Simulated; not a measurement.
# P2As2Cs4, a composed functional: a self-consistent calculation at fixed positions

Program: an electronic-structure code (development build), plane waves with its own PAW datasets. The cell is a known structure type with other elements put in, at an estimated volume. It was generated, and needn't be a real material.

## Input

Lengths are in Å, energies in eV and positions fractional. Keys for the starting density, mixing and convergence are left out.

```yaml
crystal:
  lattice:
    - [6.419052, 0.0, 0.0]
    - [-0.170724, 6.450981, 0.0]
    - [-0.093671, -0.308652, 6.441429]
  atoms:
    - { symbol: P, position: [0.28051, 0.71827, 0.05509] }
    - { symbol: P, position: [0.71949, 0.28173, 0.94491] }
    - { symbol: As, position: [0.19532, 0.25035, 0.46241] }
    - { symbol: As, position: [0.80468, 0.74965, 0.53759] }
    - { symbol: Cs, position: [0.2405, 0.73007, 0.50507] }
    - { symbol: Cs, position: [0.7595, 0.26993, 0.49493] }
    - { symbol: Cs, position: [0.25594, 0.26957, 0.03252] }
    - { symbol: Cs, position: [0.74406, 0.73043, 0.96748] }
kpoints:
  mp_grid: { grid: [3, 3, 3], shift: [0.5, 0.5, 0.0] }
magnetization:
  spin_polarized: false
scf:
  occupations: { method: gaussian, width: 0.0127 }
  lower_state_search: "off"
hamiltonian:
  pseudopotentials: { kind: paw }
  xc: { exchange: r2scan, correlation: pbesol }
basis:
  ecutwfc: 500
```

## Result

- Free energy: -34037.6211 eV per cell, -4254.7026 eV per atom (its zero depends on the PAW datasets)
- Energy extrapolated to zero smearing: -34037.6200 eV per cell
- Valence electrons: 76
- k-points at the start of the run: 14
- Spin: not polarised

Electrons near each atom are the smooth valence density's integral over a sphere (radii in Å: P 1.39, As 1.40, Cs 1.40). The spheres may overlap, only waves up to 11 Å⁻¹ are summed, and the values aren't ionic charges.

| Atom | Electrons |
|---|---|
| P 1 | 4.20 |
| P 2 | 4.20 |
| As 3 | 13.94 |
| As 4 | 13.94 |
| Cs 5 | 6.76 |
| Cs 6 | 6.76 |
| Cs 7 | 6.76 |
| Cs 8 | 6.76 |

Long-wave Fourier components of the smooth valence density, as its integral over the cell times exp(-iG·r), in electrons:

| h k l | d, Å | Re | Im |
|---|---|---|---|
| 0 1 0 | 6.444 | -5.04 | 0.00 |
| 0 0 1 | 6.441 | -19.0 | 0.00 |
| 1 0 0 | 6.416 | 7.98 | 0.00 |
| 0 1 -1 | 4.669 | 4.94 | 0.00 |
| 1 -1 0 | 4.610 | 17.3 | 0.00 |
| 1 0 -1 | 4.582 | -0.86 | 0.00 |
| 1 0 1 | 4.510 | -19.7 | 0.00 |
| 1 1 0 | 4.486 | -16.8 | 0.00 |
| 0 1 1 | 4.450 | -7.14 | 0.00 |
| 1 -1 1 | 3.790 | -5.85 | 0.00 |
| 1 1 -1 | 3.760 | 10.9 | 0.00 |
| 1 -1 -1 | 3.709 | -11.4 | 0.00 |
| 1 1 1 | 3.607 | 7.77 | 0.00 |
| 0 2 0 | 3.222 | -38.0 | 0.00 |

This state isn't known to be the ground state.
